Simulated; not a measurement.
# TmI, PBE: a self-consistent calculation at fixed positions

Program: an electronic-structure code (development build), plane waves with its own PAW datasets. The cell is a known structure type with other elements put in, then strained and with its atoms displaced. It was generated, and needn't be a real material.

## Input

Lengths are in Å, energies in eV and positions fractional. Keys for the starting density, mixing and convergence are left out.

```yaml
crystal:
  lattice:
    - [4.47636, -0.002887, 0.00752]
    - [-0.002887, 4.485039, -0.013301]
    - [0.00752, -0.013301, 4.487016]
  atoms:
    - { symbol: Tm, position: [0.023467, 0.968267, 0.974606] }
    - { symbol: I, position: [0.453848, 0.499514, 0.506893] }
kpoints:
  mp_grid: { grid: [4, 4, 4], shift: [0.5, 0.0, 0.5] }
magnetization:
  spin_polarized: false
scf:
  occupations: { method: fermi_dirac }
  lower_state_search: "off"
hamiltonian:
  pseudopotentials: { kind: paw }
  xc: pbe
basis:
  ecutwfc: 420
```

## Result

- Free energy: -20425.5785 eV per cell, -10212.7893 eV per atom (its zero depends on the PAW datasets)
- Energy extrapolated to zero smearing: -20425.3903 eV per cell
- Valence electrons: 40
- k-points at the start of the run: 32
- Spin: not polarised

Electrons near each atom are the smooth valence density's integral over a sphere (radii in Å: Tm 1.40, I 1.40). The spheres may overlap, only waves up to 11 Å⁻¹ are summed, and the values aren't ionic charges.

| Atom | Electrons |
|---|---|
| Tm 1 | 20.74 |
| I 2 | 15.06 |

Long-wave Fourier components of the smooth valence density, as its integral over the cell times exp(-iG·r), in electrons:

| h k l | d, Å | Re | Im |
|---|---|---|---|
| 0 0 1 | 4.487 | 5.37 | 3.57 |
| 0 1 0 | 4.485 | 5.20 | 3.69 |
| 1 0 0 | 4.476 | 5.93 | -6.55 |
| 0 1 -1 | 3.182 | 27.0 | 1.14 |
| 1 0 1 | 3.174 | 26.6 | 2.79 |
| 1 -1 0 | 3.170 | 25.5 | -2.56 |
| 1 1 0 | 3.166 | 26.4 | 3.90 |
| 1 0 -1 | 3.164 | 25.5 | -1.47 |
| 0 1 1 | 3.163 | 25.8 | 5.31 |
| 1 -1 1 | 2.597 | 5.84 | -4.83 |
| 1 1 -1 | 2.589 | 6.25 | -4.45 |
| 1 1 1 | 2.585 | 5.79 | 0.90 |
| 1 -1 -1 | 2.581 | 4.49 | -9.88 |
| 0 0 2 | 2.244 | 19.9 | 3.47 |

This state isn't known to be the ground state.
